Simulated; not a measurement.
# HI2O2, a composed functional: a self-consistent calculation at fixed positions

Program: an electronic-structure code (development build), plane waves with its own PAW datasets. The cell is a known structure type with other elements put in, at an estimated volume. It was generated, and needn't be a real material.

## Input

Lengths are in Å, energies in eV and positions fractional. Keys for the starting density, mixing and convergence are left out.

```yaml
crystal:
  lattice:
    - [0.0, 3.759996, 0.0]
    - [3.609303, 0.0, 0.0]
    - [1.804652, 1.879998, -8.005626]
  atoms:
    - { symbol: H, position: [0.0, 0.0, 0.0] }
    - { symbol: I, position: [0.16072, 0.16072, 0.67856] }
    - { symbol: I, position: [0.83928, 0.83928, 0.32144] }
    - { symbol: O, position: [0.5, 0.0, 0.0] }
    - { symbol: O, position: [0.0, 0.5, 0.0] }
kpoints:
  mp_grid: { grid: [5, 5, 3], shift: [0.5, 0.0, 0.5] }
magnetization:
  spin_polarized: false
scf:
  occupations: { method: fermi_dirac, width: 0.0884 }
  lower_state_search: "off"
hamiltonian:
  pseudopotentials: { kind: paw }
  xc:
    exchange: { pbe: { weight: 1.0, kappa: 1.286, mu: 0.1238 } }
    correlation: pbe
basis:
  ecutwfc: 420
```

## Result

- Free energy: -15974.0093 eV per cell, -3194.8019 eV per atom (its zero depends on the PAW datasets)
- Energy extrapolated to zero smearing: -15973.9037 eV per cell
- Valence electrons: 47
- k-points at the start of the run: 38
- Spin: not polarised

Electrons near each atom are the smooth valence density's integral over a sphere (radii in Å: H 0.66, I 1.40, O 0.95). The spheres may overlap, only waves up to 11 Å⁻¹ are summed, and the values aren't ionic charges.

| Atom | Electrons |
|---|---|
| H 1 | 0.36 |
| I 2 | 14.79 |
| I 3 | 14.79 |
| O 4 | 5.14 |
| O 5 | 5.16 |

Long-wave Fourier components of the smooth valence density, as its integral over the cell times exp(-iG·r), in electrons:

| h k l | d, Å | Re | Im |
|---|---|---|---|
| 0 0 1 | 8.006 | -1.04 | 0.00 |
| 0 0 2 | 4.003 | -4.63 | 0.00 |
| 1 0 0 | 3.660 | 12.9 | 0.00 |
| 1 0 1 | 3.660 | 12.9 | 0.00 |
| 0 1 0 | 3.521 | 12.5 | 0.00 |
| 0 1 1 | 3.521 | 12.5 | 0.00 |
| 1 0 2 | 3.074 | -19.8 | 0.00 |
| 1 0 -1 | 3.074 | -19.8 | 0.00 |
| 0 1 2 | 2.990 | -19.4 | 0.00 |
| 0 1 -1 | 2.990 | -19.4 | 0.00 |
| 0 0 3 | 2.668 | 25.7 | 0.00 |
| 1 1 1 | 2.604 | 10.2 | 0.00 |
| 1 -1 0 | 2.604 | 10.2 | 0.00 |
| 1 1 0 | 2.476 | -14.2 | 0.00 |

This state isn't known to be the ground state.
